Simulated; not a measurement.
# Ni3B6Yb2, PBE: a self-consistent calculation at fixed positions

Program: an electronic-structure code (development build), plane waves with its own PAW datasets. The cell is a slab in vacuum. It was generated, and needn't be a real material.

## Input

Lengths are in Å, energies in eV and positions fractional. Keys for the starting density, mixing and convergence are left out.

```yaml
crystal:
  lattice:
    - [3.346224, 0.0, 0.0]
    - [0.239607, 5.725457, 0.0]
    - [0.0, 0.0, 16.963733]
  atoms:
    - { symbol: Ni, position: [0.057111, 0.137248, 0.254825] }
    - { symbol: Ni, position: [0.029741, 0.744281, 0.089539] }
    - { symbol: B, position: [0.552208, 0.300049, 0.202705] }
    - { symbol: B, position: [0.540894, 0.54194, 0.144882] }
    - { symbol: B, position: [0.565611, 0.940852, 0.312351] }
    - { symbol: B, position: [0.519951, 0.898823, 0.035877] }
    - { symbol: B, position: [0.590535, 0.259692, 0.308685] }
    - { symbol: B, position: [0.495372, 0.602608, 0.0476] }
    - { symbol: Yb, position: [0.038522, 0.235693, 0.077106] }
    - { symbol: Yb, position: [0.063951, 0.635395, 0.272651] }
    - { symbol: Ni, position: [0.544455, 0.935016, 0.173862] }
kpoints:
  mp_grid: { grid: [5, 3, 1], shift: [0.5, 0.5, 0.0] }
magnetization:
  spin_polarized: false
scf:
  occupations: { method: fermi_dirac }
  lower_state_search: "off"
hamiltonian:
  pseudopotentials: { kind: paw }
  xc: pbe
basis:
  ecutwfc: 420
```

## Result

- Free energy: -46042.5337 eV per cell, -4185.6849 eV per atom (its zero depends on the PAW datasets)
- Energy extrapolated to zero smearing: -46042.3463 eV per cell
- Valence electrons: 120
- k-points at the start of the run: 8
- Spin: not polarised

Electrons near each atom are the smooth valence density's integral over a sphere (radii in Å: Ni 1.38, B 1.15, Yb 1.40). The spheres may overlap, only waves up to 11 Å⁻¹ are summed, and the values aren't ionic charges.

| Atom | Electrons |
|---|---|
| Ni 1 | 18.36 |
| Ni 2 | 18.41 |
| B 3 | 3.16 |
| B 4 | 3.16 |
| B 5 | 2.68 |
| B 6 | 2.81 |
| B 7 | 2.94 |
| B 8 | 3.25 |
| Yb 9 | 22.15 |
| Yb 10 | 22.14 |
| Ni 11 | 17.96 |

Long-wave Fourier components of the smooth valence density, as its integral over the cell times exp(-iG·r), in electrons:

| h k l | d, Å | Re | Im |
|---|---|---|---|
| 0 0 1 | 16.964 | 46.4 | -89.6 |
| 0 0 2 | 8.482 | -30.8 | -44.1 |
| 0 1 0 | 5.726 | 12.4 | 5.08 |
| 0 0 3 | 5.655 | -1.99 | -0.32 |
| 0 1 1 | 5.425 | 12.9 | -10.6 |
| 0 1 -1 | 5.425 | 1.77 | 9.80 |
| 0 1 2 | 4.745 | -4.28 | -17.5 |
| 0 1 -2 | 4.745 | -6.37 | 6.31 |
| 0 0 4 | 4.241 | 10.9 | -32.5 |
| 0 1 3 | 4.023 | -16.3 | -3.08 |
| 0 1 -3 | 4.023 | -11.3 | -3.90 |
| 0 1 4 | 3.408 | -6.55 | 9.70 |
| 0 1 -4 | 3.408 | -0.83 | -18.3 |
| 0 0 5 | 3.393 | -31.7 | -33.9 |

This state isn't known to be the ground state.
